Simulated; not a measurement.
# Mn4Ru12, a composed functional: a self-consistent calculation at fixed positions

Program: an electronic-structure code (development build), plane waves with its own PAW datasets. The cell is disordered. It was generated, and needn't be a real material.

## Input

Lengths are in Å, energies in eV and positions fractional. Keys for the starting density, mixing and convergence are left out.

```yaml
crystal:
  lattice:
    - [5.280841, 0.430216, -0.721472]
    - [1.053393, 6.465543, -0.215374]
    - [0.020112, -1.32868, 6.970721]
  atoms:
    - { symbol: Mn, position: [0.708832, 0.503568, 0.020127] }
    - { symbol: Mn, position: [0.037182, 0.872576, 0.162905] }
    - { symbol: Mn, position: [0.762471, 0.411661, 0.640246] }
    - { symbol: Mn, position: [0.690111, 0.178557, 0.119009] }
    - { symbol: Ru, position: [0.41398, 0.272347, 0.790075] }
    - { symbol: Ru, position: [0.370981, 0.563111, 0.239911] }
    - { symbol: Ru, position: [0.366382, 0.650693, 0.756143] }
    - { symbol: Ru, position: [0.97459, 0.772608, 0.540286] }
    - { symbol: Ru, position: [0.502825, 0.901921, 0.590789] }
    - { symbol: Ru, position: [0.814182, 0.752267, 0.848211] }
    - { symbol: Ru, position: [0.882268, 0.097289, 0.794522] }
    - { symbol: Ru, position: [0.916859, 0.4312, 0.337917] }
    - { symbol: Ru, position: [0.449501, 0.896463, 0.065784] }
    - { symbol: Ru, position: [0.069517, 0.104369, 0.481888] }
    - { symbol: Ru, position: [0.428351, 0.245698, 0.39747] }
    - { symbol: Ru, position: [0.170355, 0.26148, 0.058604] }
kpoints:
  mp_grid: { grid: [4, 3, 3], shift: [0.0, 0.0, 0.0] }
magnetization:
  spin_polarized: false
scf:
  occupations: { method: gaussian, width: 0.0685 }
  lower_state_search: "off"
hamiltonian:
  pseudopotentials: { kind: paw }
  xc: { exchange: r2scan, correlation: pbe }
basis:
  ecutwfc: 500
```

## Result

- Free energy: -86281.1076 eV per cell, -5392.5692 eV per atom (its zero depends on the PAW datasets)
- Energy extrapolated to zero smearing: -86281.0822 eV per cell
- Valence electrons: 252
- k-points at the start of the run: 19
- Spin: not polarised

Electrons near each atom are the smooth valence density's integral over a sphere (radii in Å: Mn 1.40, Ru 1.40). The spheres may overlap, only waves up to 11 Å⁻¹ are summed, and the values aren't ionic charges.

| Atom | Electrons |
|---|---|
| Mn 1 | 15.06 |
| Mn 2 | 14.75 |
| Mn 3 | 15.03 |
| Mn 4 | 15.08 |
| Ru 5 | 15.39 |
| Ru 6 | 15.22 |
| Ru 7 | 15.45 |
| Ru 8 | 15.51 |
| Ru 9 | 15.39 |
| Ru 10 | 15.62 |
| Ru 11 | 15.56 |
| Ru 12 | 15.52 |
| Ru 13 | 15.35 |
| Ru 14 | 15.55 |
| Ru 15 | 15.31 |
| Ru 16 | 15.55 |

Long-wave Fourier components of the smooth valence density, as its integral over the cell times exp(-iG·r), in electrons:

| h k l | d, Å | Re | Im |
|---|---|---|---|
| 0 0 1 | 6.895 | 6.85 | 5.10 |
| 0 1 0 | 6.244 | 1.16 | -12.5 |
| 1 0 0 | 5.163 | -3.71 | 11.4 |
| 0 1 -1 | 5.136 | 11.7 | -4.67 |
| 1 1 0 | 4.490 | 11.4 | -5.76 |
| 1 0 -1 | 4.341 | 4.66 | 15.9 |
| 0 1 1 | 4.246 | -14.4 | 6.48 |
| 1 1 -1 | 4.211 | 2.19 | 0.47 |
| 1 0 1 | 3.952 | -30.3 | -0.13 |
| 1 -1 0 | 3.610 | 9.64 | -13.1 |
| 0 0 2 | 3.447 | -1.30 | -22.3 |
| 1 1 1 | 3.432 | 3.00 | -2.58 |
| 0 1 -2 | 3.293 | 6.66 | 11.4 |
| 1 -1 1 | 3.254 | 0.24 | 18.6 |

This state isn't known to be the ground state.
